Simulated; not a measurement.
# V2F6K2, PBE +U: a self-consistent calculation at fixed positions

Program: an electronic-structure code (development build), plane waves with its own PAW datasets. The cell matches entry 4344527 of the Crystallography Open Database, at 1.037 times its volume per atom.

## Input

Lengths are in Å, energies in eV and positions fractional. Keys for the starting density, mixing and convergence are left out.

```yaml
crystal:
  lattice:
    - [4.18176903, 4.18176903, 0.0]
    - [4.18176903, -4.18176903, 0.0]
    - [0.0, 0.0, 4.18176903]
  atoms:
    - { symbol: V, position: [0.0, 0.5, 0.5] }
    - { symbol: V, position: [0.5, 0.0, 0.5] }
    - { symbol: F, position: [0.0, 0.5, 0.0] }
    - { symbol: F, position: [0.5, 0.0, 0.0] }
    - { symbol: F, position: [0.25, 0.75, 0.5] }
    - { symbol: F, position: [0.75, 0.25, 0.5] }
    - { symbol: F, position: [0.25, 0.25, 0.5] }
    - { symbol: F, position: [0.75, 0.75, 0.5] }
    - { symbol: K, position: [0.0, 0.0, 0.0] }
    - { symbol: K, position: [0.5, 0.5, 0.0] }
kpoints:
  mp_grid: { grid: [3, 3, 4], shift: [0.0, 0.0, 0.5] }
magnetization:
  spin_polarized: true
scf:
  occupations: { method: fermi_dirac }
hamiltonian:
  pseudopotentials: { kind: paw }
  xc: pbe
  hubbard:
    projectors: all-electron-ortho-atomic
    sites: [{ species: V, l: d, u_eff: 6.06 }]
basis:
  ecutwfc: 420
```

## Result

- Free energy: -13757.3613 eV per cell, -1375.7361 eV per atom (its zero depends on the PAW datasets)
- Energy extrapolated to zero smearing: -13757.3613 eV per cell
- Valence electrons: 86
- k-points at the start of the run: 18 (the crystal's symmetry wasn't imposed)
- Spin: collinear
- Total spin moment of the cell: about 0.0 μB

Electrons near each atom are the smooth valence density's integral over a sphere (radii in Å: V 1.40, F 0.96, K 1.40). The spheres may overlap, only waves up to 11 Å⁻¹ are summed, and the values aren't ionic charges. The spin moments are the program's own, from other spheres that don't overlap.

| Atom | Electrons | Spin moment, μB |
|---|---|---|
| V 1 | 12.18 | -2.28 |
| V 2 | 12.18 | 2.28 |
| F 3 | 6.75 | -0.02 |
| F 4 | 6.75 | 0.02 |
| F 5 | 6.75 | 0.00 |
| F 6 | 6.75 | 0.00 |
| F 7 | 6.75 | 0.00 |
| F 8 | 6.75 | 0.00 |
| K 9 | 7.82 | 0.00 |
| K 10 | 7.82 | 0.00 |

Long-wave Fourier components of the smooth valence density, as its integral over the cell times exp(-iG·r), in electrons:

| h k l | d, Å | Re | Im |
|---|---|---|---|
| 0 0 1 | 4.182 | -19.7 | 0.00 |
| 1 1 0 | 4.182 | -19.7 | 0.00 |
| 1 -1 0 | 4.182 | -19.7 | 0.00 |
| 0 2 0 | 2.957 | 15.5 | 0.00 |
| 1 1 1 | 2.957 | 15.5 | 0.00 |
| 1 1 -1 | 2.957 | 15.5 | 0.00 |
| 1 -1 1 | 2.957 | 15.5 | 0.00 |
| 1 -1 -1 | 2.957 | 15.5 | 0.00 |
| 2 0 0 | 2.957 | 15.5 | 0.00 |
| 0 2 1 | 2.414 | 22.5 | 0.00 |
| 0 2 -1 | 2.414 | 22.5 | 0.00 |
| 2 0 1 | 2.414 | 22.5 | 0.00 |
| 2 0 -1 | 2.414 | 22.5 | 0.00 |
| 0 0 2 | 2.091 | 43.8 | 0.00 |

This state isn't known to be the ground state.
